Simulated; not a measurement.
# BaIr2NiN5, PBE +U: a self-consistent calculation at fixed positions

Program: an electronic-structure code (development build), plane waves with its own PAW datasets. The cell is a known structure type with other elements put in, at an estimated volume. It was generated, and needn't be a real material.

## Input

Lengths are in Å, energies in eV and positions fractional. Keys for the starting density, mixing and convergence are left out.

```yaml
crystal:
  lattice:
    - [0.0, 5.41427985, 0.0]
    - [3.51592951, 0.0, 0.0]
    - [1.75796526, 2.70714043, -5.32341766]
  atoms:
    - { symbol: Ba, position: [0.0, 0.0, 0.0] }
    - { symbol: Ir, position: [0.7027, 0.2027, 0.5946] }
    - { symbol: Ir, position: [0.2973, 0.7973, 0.4054] }
    - { symbol: Ni, position: [0.5, 0.5, 0.0] }
    - { symbol: "N", position: [0.112, 0.354, 0.292] }
    - { symbol: "N", position: [0.596, 0.354, 0.292] }
    - { symbol: "N", position: [0.888, 0.646, 0.708] }
    - { symbol: "N", position: [0.404, 0.646, 0.708] }
    - { symbol: "N", position: [0.5, 0.0, 0.0] }
kpoints:
  mp_grid: { grid: [4, 5, 4], shift: [0.0, 0.5, 0.0] }
magnetization:
  spin_polarized: true
scf:
  occupations: { method: fermi_dirac, width: 0.011 }
hamiltonian:
  pseudopotentials: { kind: paw }
  xc: pbe
  hubbard:
    projectors: all-electron-ortho-atomic
    sites:
      - { species: Ni, l: d, u_eff: 4.42 }
      - { species: "N", l: p, u_eff: 0.0 }
    v: [{ species: [Ni, "N"], l: [d, p], v: 0.69, r_cut: 2.11 }]
total_charge: -2
basis:
  ecutwfc: 420
```

## Result

- Free energy: -37537.8473 eV per cell, -4170.8719 eV per atom (its zero depends on the PAW datasets)
- Energy extrapolated to zero smearing: -37537.8466 eV per cell
- Valence electrons: 89
- k-points at the start of the run: 27
- Spin: collinear, with every site's spin moment under 0.01 μB

Electrons near each atom are the smooth valence density's integral over a sphere (radii in Å: Ba 1.40, Ir 1.40, Ni 1.38, N 1.02). The spheres may overlap, only waves up to 11 Å⁻¹ are summed, and the values aren't ionic charges.

| Atom | Electrons |
|---|---|
| Ba 1 | 7.73 |
| Ir 2 | 16.26 |
| Ir 3 | 16.26 |
| Ni 4 | 19.49 |
| N 5 | 4.86 |
| N 6 | 4.86 |
| N 7 | 4.86 |
| N 8 | 4.86 |
| N 9 | 5.26 |

Long-wave Fourier components of the smooth valence density, as its integral over the cell times exp(-iG·r), in electrons:

| h k l | d, Å | Re | Im |
|---|---|---|---|
| 0 0 1 | 5.323 | -0.35 | 0.00 |
| 1 0 0 | 4.826 | -22.4 | 0.00 |
| 1 0 1 | 4.826 | -22.4 | 0.00 |
| 0 1 0 | 3.339 | -9.01 | 0.00 |
| 0 1 1 | 3.339 | -9.00 | 0.00 |
| 1 0 2 | 2.968 | 2.27 | 0.00 |
| 1 0 -1 | 2.968 | 2.27 | 0.00 |
| 1 -1 0 | 2.949 | -5.43 | 0.00 |
| 1 1 1 | 2.949 | -5.43 | 0.00 |
| 2 0 1 | 2.707 | 24.2 | 0.00 |
| 0 0 2 | 2.662 | 14.6 | 0.00 |
| 1 1 0 | 2.579 | 25.8 | 0.00 |
| 1 1 2 | 2.579 | 25.8 | 0.00 |
| 1 -1 1 | 2.579 | 25.8 | 0.00 |

This state isn't known to be the ground state.
